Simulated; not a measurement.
# TbAl2Si2ZnAgSe3, r2SCAN: a self-consistent calculation at fixed positions

Program: an electronic-structure code (development build), plane waves with its own PAW datasets. The cell is a stack of two films. It was generated, and needn't be a real material.

## Input

Lengths are in Å, energies in eV and positions fractional. Keys for the starting density, mixing and convergence are left out.

```yaml
crystal:
  lattice:
    - [7.28338, 0.018453, 0.057183]
    - [-0.557674, 4.333489, 0.021652]
    - [0.05836, 0.044196, 7.612206]
  atoms:
    - { symbol: Tb, position: [0.546202, 0.124566, 0.213855] }
    - { symbol: Al, position: [0.213212, 0.463435, 0.223964] }
    - { symbol: Al, position: [0.881907, 0.806735, 0.23832] }
    - { symbol: Si, position: [0.917094, 0.257592, 0.040057] }
    - { symbol: Si, position: [0.192289, 0.967665, 0.409754] }
    - { symbol: Zn, position: [0.33566, 0.666209, 0.621253] }
    - { symbol: Ag, position: [0.815516, 0.204436, 0.626307] }
    - { symbol: Se, position: [0.078184, 0.67398, 0.818086] }
    - { symbol: Se, position: [0.325274, 0.153672, 0.610892] }
    - { symbol: Se, position: [0.580244, 0.691039, 0.827894] }
kpoints:
  mp_grid: { grid: [3, 4, 3], shift: [0.0, 0.5, 0.5] }
magnetization:
  spin_polarized: false
scf:
  occupations: { method: cold, width: 0.0415 }
hamiltonian:
  pseudopotentials: { kind: paw }
  xc: r2scan
basis:
  ecutwfc: 500
```

## Result

- Free energy: -39670.2553 eV per cell, -3967.0255 eV per atom (its zero depends on the PAW datasets)
- Energy extrapolated to zero smearing: -39670.2555 eV per cell
- Valence electrons: 112
- k-points at the start of the run: 18
- Spin: not polarised

Electrons near each atom are the smooth valence density's integral over a sphere (radii in Å: Tb 1.40, Al 1.40, Si 1.40, Zn 1.40, Ag 1.40, Se 1.40). The spheres may overlap, only waves up to 11 Å⁻¹ are summed, and the values aren't ionic charges.

| Atom | Electrons |
|---|---|
| Tb 1 | 16.73 |
| Al 2 | 1.96 |
| Al 3 | 1.95 |
| Si 4 | 3.09 |
| Si 5 | 4.04 |
| Zn 6 | 12.03 |
| Ag 7 | 17.78 |
| Se 8 | 14.96 |
| Se 9 | 15.72 |
| Se 10 | 14.94 |

Long-wave Fourier components of the smooth valence density, as its integral over the cell times exp(-iG·r), in electrons:

| h k l | d, Å | Re | Im |
|---|---|---|---|
| 0 0 1 | 7.611 | -13.8 | 32.9 |
| 1 0 0 | 7.225 | -15.5 | -3.59 |
| 1 0 1 | 5.285 | 7.81 | 19.1 |
| 1 0 -1 | 5.197 | -4.58 | 0.94 |
| 0 1 0 | 4.335 | 7.49 | -3.98 |
| 1 -1 0 | 3.941 | -22.5 | 1.60 |
| 0 0 2 | 3.806 | -24.7 | -22.0 |
| 0 1 1 | 3.786 | -27.2 | 2.94 |
| 0 1 -1 | 3.748 | 9.34 | 32.1 |
| 2 0 0 | 3.613 | 1.70 | 1.66 |
| 1 1 0 | 3.527 | 4.38 | 6.79 |
| 1 -1 -1 | 3.502 | 14.8 | -4.30 |
| 1 -1 1 | 3.498 | -8.56 | 0.57 |
| 1 0 2 | 3.391 | 6.48 | 3.55 |

This state isn't known to be the ground state.
